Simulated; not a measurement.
# Th2Br8, a composed functional: a self-consistent calculation at fixed positions

Program: an electronic-structure code (development build), plane waves with its own PAW datasets. The cell is a known structure type with other elements put in, at an estimated volume. It was generated, and needn't be a real material.

## Input

Lengths are in Å, energies in eV and positions fractional. Keys for the starting density, mixing and convergence are left out.

```yaml
crystal:
  lattice:
    - [-4.459837, 4.459837, 3.930392]
    - [4.459837, -4.459837, 3.930392]
    - [4.459837, 4.459837, -3.930392]
  atoms:
    - { symbol: Th, position: [0.125, 0.875, 0.25] }
    - { symbol: Th, position: [0.875, 0.125, 0.75] }
    - { symbol: Br, position: [0.356, 0.795, 0.561] }
    - { symbol: Br, position: [0.795, 0.734, 0.439] }
    - { symbol: Br, position: [0.734, 0.795, 0.939] }
    - { symbol: Br, position: [0.795, 0.356, 0.061] }
    - { symbol: Br, position: [0.644, 0.205, 0.439] }
    - { symbol: Br, position: [0.205, 0.644, 0.939] }
    - { symbol: Br, position: [0.266, 0.205, 0.061] }
    - { symbol: Br, position: [0.205, 0.266, 0.561] }
kpoints:
  mp_grid: { grid: [3, 3, 3], shift: [0.0, 0.0, 0.0] }
magnetization:
  spin_polarized: false
scf:
  occupations: { method: methfessel_paxton, width: 0.0262 }
  lower_state_search: "off"
hamiltonian:
  pseudopotentials: { kind: paw }
  xc: { exchange: r2scan, correlation: pbesol }
basis:
  ecutwfc: 500
```

## Result

- Free energy: -48933.8472 eV per cell, -4893.3847 eV per atom (its zero depends on the PAW datasets)
- Energy extrapolated to zero smearing: -48933.8472 eV per cell
- Valence electrons: 80
- k-points at the start of the run: 6
- Spin: not polarised

Electrons near each atom are the smooth valence density's integral over a sphere (radii in Å: Th 1.40, Br 1.40). The spheres may overlap, only waves up to 11 Å⁻¹ are summed, and the values aren't ionic charges.

| Atom | Electrons |
|---|---|
| Th 1 | 8.40 |
| Th 2 | 8.40 |
| Br 3 | 6.18 |
| Br 4 | 6.18 |
| Br 5 | 6.18 |
| Br 6 | 6.18 |
| Br 7 | 6.18 |
| Br 8 | 6.18 |
| Br 9 | 6.18 |
| Br 10 | 6.18 |

Long-wave Fourier components of the smooth valence density, as its integral over the cell times exp(-iG·r), in electrons:

| h k l | d, Å | Re | Im |
|---|---|---|---|
| 0 1 0 | 5.897 | 10.0 | 0.00 |
| 0 1 -1 | 5.897 | -10.0 | 0.00 |
| 1 0 0 | 5.897 | 10.0 | 0.00 |
| 1 0 -1 | 5.897 | 10.0 | 0.00 |
| 1 -1 1 | 4.460 | -18.3 | 0.00 |
| 1 -1 -1 | 4.460 | 18.3 | 0.00 |
| 0 1 1 | 3.557 | -1.33 | 0.00 |
| 0 1 -2 | 3.557 | 1.33 | 0.00 |
| 1 0 1 | 3.557 | 1.33 | 0.00 |
| 1 0 -2 | 3.557 | 1.33 | 0.00 |
| 1 -2 0 | 3.557 | 1.33 | 0.00 |
| 1 -2 1 | 3.557 | 1.33 | 0.00 |
| 2 -1 0 | 3.557 | 1.33 | 0.00 |
| 2 -1 -1 | 3.557 | -1.33 | 0.00 |

This state isn't known to be the ground state.
